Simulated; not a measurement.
# O, a composed functional: a self-consistent calculation at fixed positions

Program: an electronic-structure code (development build), plane waves with its own PAW datasets. The system is an isolated atom, molecule or cluster in a periodic box.

## Input

Lengths are in Å, energies in eV and positions fractional. Keys for the starting density, mixing and convergence are left out.

```yaml
crystal:
  lattice:
    - [11.457277, 0.0, 0.0]
    - [0.0, 9.156774, 0.0]
    - [0.0, 0.0, 9.498537]
  atoms:
    - { symbol: O, position: [0.188025, 0.764564, 0.386691] }
kpoints:
  mp_grid: { grid: [1, 1, 1], shift: [0.0, 0.0, 0.0] }
magnetization:
  spin_polarized: false
scf:
  occupations: { method: cold, width: 0.0256 }
  lower_state_search: "off"
hamiltonian:
  pseudopotentials: { kind: paw }
  xc: { exchange: { slater: 0.66, pbe: 0.34 }, correlation: lyp }
basis:
  ecutwfc: 420
```

## Result

- Free energy: -546.7937 eV per cell, -546.7937 eV per atom (its zero depends on the PAW datasets)
- Energy extrapolated to zero smearing: -546.7875 eV per cell
- Valence electrons: 6
- k-points at the start of the run: 1
- Spin: not polarised

Electrons near each atom are the smooth valence density's integral over a sphere (radii in Å: O 0.95). The spheres may overlap, only waves up to 11 Å⁻¹ are summed, and the values aren't ionic charges.

| Atom | Electrons |
|---|---|
| O 1 | 4.98 |

Long-wave Fourier components of the smooth valence density, as its integral over the cell times exp(-iG·r), in electrons:

| h k l | d, Å | Re | Im |
|---|---|---|---|
| 1 0 0 | 11.457 | 2.22 | -5.40 |
| 0 0 1 | 9.498 | -4.36 | -3.77 |
| 0 1 0 | 9.157 | 0.53 | 5.72 |
| 1 0 1 | 7.312 | -5.00 | 2.54 |
| 1 0 -1 | 7.312 | 1.78 | 5.32 |
| 1 1 0 | 7.153 | 5.35 | 1.64 |
| 1 -1 0 | 7.153 | -4.96 | -2.59 |
| 0 1 1 | 6.592 | 3.21 | -4.50 |
| 0 1 -1 | 6.592 | -3.98 | -3.84 |
| 2 0 0 | 5.729 | -3.83 | -3.78 |
| 1 1 1 | 5.714 | -2.86 | -4.56 |
| 1 1 -1 | 5.714 | -4.93 | 2.17 |
| 1 -1 1 | 5.714 | 1.99 | 5.00 |
| 1 -1 -1 | 5.714 | 5.24 | -1.23 |

This state isn't known to be the ground state.
